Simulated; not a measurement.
# Pd4ScHfGa2, PBE: a self-consistent calculation at fixed positions

Program: an electronic-structure code (development build), plane waves with its own PAW datasets. The cell is a crystal's, with a point defect. It was generated, and needn't be a real material.

## Input

Lengths are in Å, energies in eV and positions fractional. Keys for the starting density, mixing and convergence are left out.

```yaml
crystal:
  lattice:
    - [-3.104006, -0.006713, 3.115476]
    - [3.098744, -0.012984, 3.110214]
    - [-0.006271, 6.214897, -0.019698]
  atoms:
    - { symbol: Pd, position: [0.075217, 0.494542, 0.301826] }
    - { symbol: Pd, position: [0.527779, 0.985921, 0.756852] }
    - { symbol: Pd, position: [0.064708, 0.507622, 0.737996] }
    - { symbol: Pd, position: [0.484738, 0.006862, 0.224556] }
    - { symbol: Sc, position: [0.991634, 0.977927, 0.540886] }
    - { symbol: Hf, position: [0.546268, 0.463878, 0.955888] }
    - { symbol: Ga, position: [0.96027, 0.96681, 0.990417] }
    - { symbol: Ga, position: [0.47817, 0.495156, 0.534632] }
kpoints:
  mp_grid: { grid: [4, 4, 3], shift: [0.5, 0.5, 0.5] }
magnetization:
  spin_polarized: false
scf:
  occupations: { method: fermi_dirac }
  lower_state_search: "off"
hamiltonian:
  pseudopotentials: { kind: paw }
  xc: pbe
basis:
  ecutwfc: 420
```

## Result

- Free energy: -53317.0552 eV per cell, -6664.6319 eV per atom (its zero depends on the PAW datasets)
- Energy extrapolated to zero smearing: -53316.9782 eV per cell
- Valence electrons: 135
- k-points at the start of the run: 24
- Spin: not polarised

Electrons near each atom are the smooth valence density's integral over a sphere (radii in Å: Pd 1.40, Sc 1.40, Hf 1.40, Ga 1.40). The spheres may overlap, only waves up to 11 Å⁻¹ are summed, and the values aren't ionic charges.

| Atom | Electrons |
|---|---|
| Pd 1 | 17.50 |
| Pd 2 | 17.89 |
| Pd 3 | 17.93 |
| Pd 4 | 17.43 |
| Sc 5 | 10.04 |
| Hf 6 | 24.35 |
| Ga 7 | 12.40 |
| Ga 8 | 12.77 |

Long-wave Fourier components of the smooth valence density, as its integral over the cell times exp(-iG·r), in electrons:

| h k l | d, Å | Re | Im |
|---|---|---|---|
| 0 0 1 | 6.215 | 10.4 | 13.0 |
| 1 0 0 | 4.398 | -14.7 | -3.59 |
| 0 1 0 | 4.390 | -12.7 | -0.87 |
| 0 1 -1 | 3.596 | 4.17 | 2.66 |
| 1 0 -1 | 3.595 | -7.44 | 14.8 |
| 1 0 1 | 3.585 | -18.5 | 7.13 |
| 0 1 1 | 3.576 | 0.35 | -8.17 |
| 1 1 0 | 3.113 | -3.87 | 16.6 |
| 0 0 2 | 3.107 | -6.31 | 6.11 |
| 1 -1 0 | 3.101 | -4.65 | 3.51 |
| 1 1 -1 | 2.790 | 13.8 | -9.42 |
| 1 -1 1 | 2.777 | 8.93 | -3.16 |
| 1 1 1 | 2.776 | 8.81 | 6.26 |
| 1 -1 -1 | 2.773 | 10.9 | -16.8 |

This state isn't known to be the ground state.
